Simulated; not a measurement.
# Cu2P2, r2SCAN: a self-consistent calculation at fixed positions

Program: an electronic-structure code (development build), plane waves with its own PAW datasets. The cell is a known structure type with other elements put in, at an estimated volume. It was generated, and needn't be a real material.

## Input

Lengths are in Å, energies in eV and positions fractional. Keys for the starting density, mixing and convergence are left out.

```yaml
crystal:
  lattice:
    - [4.94760444, 2.47380222, 2.47380222]
    - [2.47380222, 4.94760444, 2.47380222]
    - [2.47380222, 2.47380222, 4.94760444]
  atoms:
    - { symbol: Cu, position: [0.0, 0.0, 0.0], spin: 2.0 }
    - { symbol: Cu, position: [0.5, 0.5, 0.5], spin: 2.0 }
    - { symbol: P, position: [0.25, 0.25, 0.25] }
    - { symbol: P, position: [0.75, 0.75, 0.75] }
kpoints:
  mp_grid: { grid: [6, 6, 6], shift: [0.0, 0.0, 0.0] }
magnetization:
  spin_polarized: true
scf:
  occupations: { method: fermi_dirac }
hamiltonian:
  pseudopotentials: { kind: paw }
  xc: r2scan
basis:
  ecutwfc: 500
```

## Result

- Free energy: -14779.8708 eV per cell, -3694.9677 eV per atom (its zero depends on the PAW datasets)
- Energy extrapolated to zero smearing: -14779.8426 eV per cell
- Valence electrons: 48
- k-points at the start of the run: 32
- Spin: collinear, with every site's spin moment under 0.01 μB

Electrons near each atom are the smooth valence density's integral over a sphere (radii in Å: Cu 1.40, P 1.39). The spheres may overlap, only waves up to 11 Å⁻¹ are summed, and the values aren't ionic charges.

| Atom | Electrons |
|---|---|
| Cu 1 | 18.69 |
| Cu 2 | 18.69 |
| P 3 | 4.39 |
| P 4 | 4.39 |

Long-wave Fourier components of the smooth valence density, as its integral over the cell times exp(-iG·r), in electrons:

| h k l | d, Å | Re | Im |
|---|---|---|---|
| 0 1 1 | 2.857 | 25.3 | 0.00 |
| 1 0 1 | 2.857 | 25.3 | 0.00 |
| 1 1 0 | 2.857 | 25.3 | 0.00 |
| 2 2 2 | 2.857 | 25.4 | 0.00 |
| 1 1 2 | 2.474 | 28.2 | 0.00 |
| 1 2 1 | 2.474 | 28.2 | 0.00 |
| 2 1 1 | 2.474 | 28.2 | 0.00 |
| 0 1 -1 | 1.749 | 20.2 | 0.00 |
| 1 0 -1 | 1.749 | 20.2 | 0.00 |
| 1 -1 0 | 1.749 | 20.2 | 0.00 |
| 3 2 3 | 1.749 | 20.2 | 0.00 |
| 2 3 3 | 1.749 | 20.2 | 0.00 |
| 3 3 2 | 1.749 | 20.2 | 0.00 |
| 3 1 2 | 1.492 | 17.5 | 0.00 |

This state isn't known to be the ground state.
